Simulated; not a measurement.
# Cd2Pr, a composed functional: a self-consistent calculation at fixed positions

Program: an electronic-structure code (development build), plane waves with its own PAW datasets. The cell is a known structure type with other elements put in, then strained and with its atoms displaced. It was generated, and needn't be a real material.

## Input

Lengths are in Å, energies in eV and positions fractional. Keys for the starting density, mixing and convergence are left out.

```yaml
crystal:
  lattice:
    - [5.106253, -0.019945, 0.009419]
    - [-2.570399, 4.265315, -0.011262]
    - [0.007787, -0.006255, 4.063088]
  atoms:
    - { symbol: Cd, position: [0.345991, 0.664366, 0.516051] }
    - { symbol: Cd, position: [0.683633, 0.331685, 0.474176] }
    - { symbol: Pr, position: [0.026729, 0.020084, 0.995073] }
kpoints:
  mp_grid: { grid: [4, 4, 5], shift: [0.0, 0.5, 0.0] }
magnetization:
  spin_polarized: false
scf:
  occupations: { method: fermi_dirac, width: 0.0273 }
  lower_state_search: "off"
hamiltonian:
  pseudopotentials: { kind: paw }
  xc:
    exchange: { pbe: { weight: 1.0, kappa: 0.727, mu: 0.1332 } }
    correlation: { pbe: { weight: 1.0, beta: 0.0653 } }
basis:
  ecutwfc: 420
```

## Result

- Free energy: -23206.8958 eV per cell, -7735.6319 eV per atom (its zero depends on the PAW datasets)
- Energy extrapolated to zero smearing: -23206.8557 eV per cell
- Valence electrons: 53
- k-points at the start of the run: 40
- Spin: not polarised

Electrons near each atom are the smooth valence density's integral over a sphere (radii in Å: Cd 1.40, Pr 1.40). The spheres may overlap, only waves up to 11 Å⁻¹ are summed, and the values aren't ionic charges.

| Atom | Electrons |
|---|---|
| Cd 1 | 18.76 |
| Cd 2 | 18.76 |
| Pr 3 | 10.28 |

Long-wave Fourier components of the smooth valence density, as its integral over the cell times exp(-iG·r), in electrons:

| h k l | d, Å | Re | Im |
|---|---|---|---|
| 1 -1 0 | 4.394 | -8.28 | 1.42 |
| 1 0 0 | 4.363 | -7.71 | 0.09 |
| 0 1 0 | 4.255 | -8.18 | -1.24 |
| 0 0 1 | 4.063 | -23.7 | -0.72 |
| 1 -1 1 | 2.990 | 16.0 | -0.85 |
| 1 -1 -1 | 2.976 | 21.8 | -2.65 |
| 1 0 1 | 2.976 | 21.4 | -1.74 |
| 1 0 -1 | 2.971 | 15.1 | -2.29 |
| 0 1 -1 | 2.943 | 21.5 | -1.13 |
| 0 1 1 | 2.934 | 15.5 | -0.07 |
| 2 -1 0 | 2.553 | 27.4 | -5.57 |
| 1 -2 0 | 2.488 | 27.1 | -2.36 |
| 1 1 0 | 2.471 | 26.8 | -3.05 |
| 2 -2 0 | 2.197 | -6.38 | 1.79 |

This state isn't known to be the ground state.
